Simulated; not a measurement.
# La2Au2Lu2, PBE with spin-orbit coupling: a self-consistent calculation at fixed positions

Program: an electronic-structure code (development build), plane waves with its own PAW datasets. The cell is a known structure type with other elements put in, at an estimated volume. It was generated, and needn't be a real material.

## Input

Lengths are in Å, energies in eV and positions fractional. Keys for the starting density, mixing and convergence are left out.

```yaml
crystal:
  lattice:
    - [4.681062, 0.0, 0.0]
    - [-2.340531, 4.053923, 0.0]
    - [0.0, 0.0, 8.56114]
  atoms:
    - { symbol: La, position: [0.0, 0.0, 0.0096] }
    - { symbol: La, position: [0.0, 0.0, 0.5096] }
    - { symbol: Au, position: [0.3333, 0.6667, 0.25] }
    - { symbol: Au, position: [0.6666, 0.3333, 0.75] }
    - { symbol: Lu, position: [0.3333, 0.6667, 0.7773] }
    - { symbol: Lu, position: [0.6666, 0.3333, 0.2773] }
kpoints:
  mp_grid: { grid: [5, 5, 2], shift: [0.0, 0.0, 0.0] }
magnetization:
  noncollinear: true
  spin_orbit: true
scf:
  occupations: { method: fermi_dirac }
hamiltonian:
  pseudopotentials: { kind: paw_fr }
  xc: pbe
basis:
  ecutwfc: 420
```

## Result

- Free energy: -68386.0708 eV per cell, -11397.6785 eV per atom (its zero depends on the PAW datasets)
- Energy extrapolated to zero smearing: -68385.9699 eV per cell
- Valence electrons: 110
- k-points at the start of the run: 18
- Spin: spinor wavefunctions, with every site's spin moment under 0.01 μB

Electrons near each atom are the smooth valence density's integral over a sphere (radii in Å: La 1.40, Au 1.40, Lu 1.40). The spheres may overlap, only waves up to 11 Å⁻¹ are summed, and the values aren't ionic charges.

| Atom | Electrons |
|---|---|
| La 1 | 8.20 |
| La 2 | 8.20 |
| Au 3 | 17.99 |
| Au 4 | 17.99 |
| Lu 5 | 23.06 |
| Lu 6 | 23.06 |

Long-wave Fourier components of the smooth valence density, as its integral over the cell times exp(-iG·r), in electrons:

| h k l | d, Å | Re | Im |
|---|---|---|---|
| 0 0 2 | 4.281 | -55.3 | 12.1 |
| 0 1 0 | 4.054 | -22.2 | 0.00 |
| 1 0 0 | 4.054 | -22.2 | -0.01 |
| 1 -1 0 | 4.054 | -22.2 | -0.01 |
| 0 1 1 | 3.664 | -8.80 | 5.60 |
| 0 1 -1 | 3.664 | 8.80 | 5.60 |
| 1 0 1 | 3.664 | 8.80 | -5.59 |
| 1 0 -1 | 3.664 | -8.80 | -5.60 |
| 1 -1 1 | 3.664 | -8.80 | 5.59 |
| 1 -1 -1 | 3.664 | 8.80 | 5.60 |
| 0 1 2 | 2.943 | 34.9 | -6.62 |
| 0 1 -2 | 2.943 | 34.9 | 6.62 |
| 1 0 2 | 2.943 | 34.9 | -6.61 |
| 1 0 -2 | 2.943 | 34.9 | 6.63 |

This state isn't known to be the ground state.
